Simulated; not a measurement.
# TaF3, r2SCAN: a self-consistent calculation at fixed positions

Program: an electronic-structure code (development build), plane waves with its own PAW datasets. The cell matches entry 2311073 of the Crystallography Open Database, at 0.978 times its volume per atom.

## Input

Lengths are in Å, energies in eV and positions fractional. Keys for the starting density, mixing and convergence are left out.

```yaml
crystal:
  lattice:
    - [3.872319, 0.0, 0.0]
    - [0.0, 3.872319, 0.0]
    - [0.0, 0.0, 3.872319]
  atoms:
    - { symbol: Ta, position: [0.0, 0.0, 0.0] }
    - { symbol: F, position: [0.5, 0.0, 0.0] }
    - { symbol: F, position: [0.0, 0.5, 0.0] }
    - { symbol: F, position: [0.0, 0.0, 0.5] }
kpoints:
  mp_grid: { grid: [5, 5, 5], shift: [0.0, 0.0, 0.0] }
magnetization:
  spin_polarized: false
scf:
  occupations: { method: fermi_dirac }
  lower_state_search: "off"
hamiltonian:
  pseudopotentials: { kind: paw }
  xc: r2scan
basis:
  ecutwfc: 500
```

## Result

- Free energy: -12374.4883 eV per cell, -3093.6221 eV per atom (its zero depends on the PAW datasets)
- Energy extrapolated to zero smearing: -12374.4487 eV per cell
- Valence electrons: 34
- k-points at the start of the run: 10
- Spin: not polarised

Electrons near each atom are the smooth valence density's integral over a sphere (radii in Å: Ta 1.40, F 0.96). The spheres may overlap, only waves up to 11 Å⁻¹ are summed, and the values aren't ionic charges.

| Atom | Electrons |
|---|---|
| Ta 1 | 12.34 |
| F 2 | 6.88 |
| F 3 | 6.88 |
| F 4 | 6.88 |

Long-wave Fourier components of the smooth valence density, as its integral over the cell times exp(-iG·r), in electrons:

| h k l | d, Å | Re | Im |
|---|---|---|---|
| 0 0 1 | 3.872 | 14.4 | 0.00 |
| 0 1 0 | 3.872 | 14.4 | 0.00 |
| 1 0 0 | 3.872 | 14.4 | 0.00 |
| 0 1 1 | 2.738 | 0.75 | 0.00 |
| 0 1 -1 | 2.738 | 0.75 | 0.00 |
| 1 0 1 | 2.738 | 0.75 | 0.00 |
| 1 0 -1 | 2.738 | 0.75 | 0.00 |
| 1 1 0 | 2.738 | 0.75 | 0.00 |
| 1 -1 0 | 2.738 | 0.75 | 0.00 |
| 1 1 1 | 2.236 | -8.96 | 0.00 |
| 1 1 -1 | 2.236 | -8.96 | 0.00 |
| 1 -1 1 | 2.236 | -8.96 | 0.00 |
| 1 -1 -1 | 2.236 | -8.96 | 0.00 |
| 0 0 2 | 1.936 | 14.9 | 0.00 |

This state isn't known to be the ground state.
